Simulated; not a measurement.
# Pt3As8, a composed functional: a self-consistent calculation at fixed positions

Program: an electronic-structure code (development build), plane waves with its own PAW datasets. The cell is a crystal's, with a point defect. It was generated, and needn't be a real material.

## Input

Lengths are in Å, energies in eV and positions fractional. Keys for the starting density, mixing and convergence are left out.

```yaml
crystal:
  lattice:
    - [5.611526, -0.061007, -0.051622]
    - [-0.061007, 5.940962, -0.081566]
    - [-0.051622, -0.081566, 5.86343]
  atoms:
    - { symbol: Pt, position: [0.960355, 0.000752, 0.018826] }
    - { symbol: Pt, position: [0.501208, 0.991624, 0.510726] }
    - { symbol: Pt, position: [0.998062, 0.48074, 0.513322] }
    - { symbol: As, position: [0.386508, 0.40081, 0.37909] }
    - { symbol: As, position: [0.07685, 0.622304, 0.873069] }
    - { symbol: As, position: [0.858976, 0.106142, 0.617239] }
    - { symbol: As, position: [0.628079, 0.860381, 0.119526] }
    - { symbol: As, position: [0.595922, 0.629805, 0.665017] }
    - { symbol: As, position: [0.89004, 0.414299, 0.155508] }
    - { symbol: As, position: [0.133511, 0.908644, 0.384212] }
    - { symbol: As, position: [0.386942, 0.127961, 0.918062] }
kpoints:
  mp_grid: { grid: [3, 3, 3], shift: [0.5, 0.5, 0.0] }
magnetization:
  spin_polarized: false
scf:
  occupations: { method: fermi_dirac }
  lower_state_search: "off"
hamiltonian:
  pseudopotentials: { kind: paw }
  xc: { exchange: r2scan, correlation: pbe }
basis:
  ecutwfc: 500
```

## Result

- Free energy: -76515.4078 eV per cell, -6955.9462 eV per atom (its zero depends on the PAW datasets)
- Energy extrapolated to zero smearing: -76515.3321 eV per cell
- Valence electrons: 174
- k-points at the start of the run: 14
- Spin: not polarised

Electrons near each atom are the smooth valence density's integral over a sphere (radii in Å: Pt 1.40, As 1.40). The spheres may overlap, only waves up to 11 Å⁻¹ are summed, and the values aren't ionic charges.

| Atom | Electrons |
|---|---|
| Pt 1 | 17.55 |
| Pt 2 | 17.66 |
| Pt 3 | 17.60 |
| As 4 | 14.19 |
| As 5 | 14.38 |
| As 6 | 14.74 |
| As 7 | 14.63 |
| As 8 | 14.19 |
| As 9 | 14.46 |
| As 10 | 14.59 |
| As 11 | 14.08 |

Long-wave Fourier components of the smooth valence density, as its integral over the cell times exp(-iG·r), in electrons:

| h k l | d, Å | Re | Im |
|---|---|---|---|
| 0 1 0 | 5.938 | 14.2 | 2.82 |
| 0 0 1 | 5.861 | -13.8 | -1.12 |
| 1 0 0 | 5.610 | 13.8 | 6.52 |
| 0 1 -1 | 4.231 | 14.7 | 5.05 |
| 1 -1 0 | 4.122 | -10.8 | 4.26 |
| 0 1 1 | 4.114 | 7.80 | 2.36 |
| 1 0 -1 | 4.090 | 14.4 | 7.58 |
| 1 1 0 | 4.035 | -17.4 | 0.51 |
| 1 0 1 | 4.016 | 8.57 | 2.26 |
| 1 -1 1 | 3.381 | 5.97 | -7.68 |
| 1 1 -1 | 3.375 | -1.11 | 5.70 |
| 1 -1 -1 | 3.363 | 9.96 | -3.31 |
| 1 1 1 | 3.275 | -7.75 | 4.18 |
| 0 2 0 | 2.969 | 43.8 | 1.19 |

This state isn't known to be the ground state.
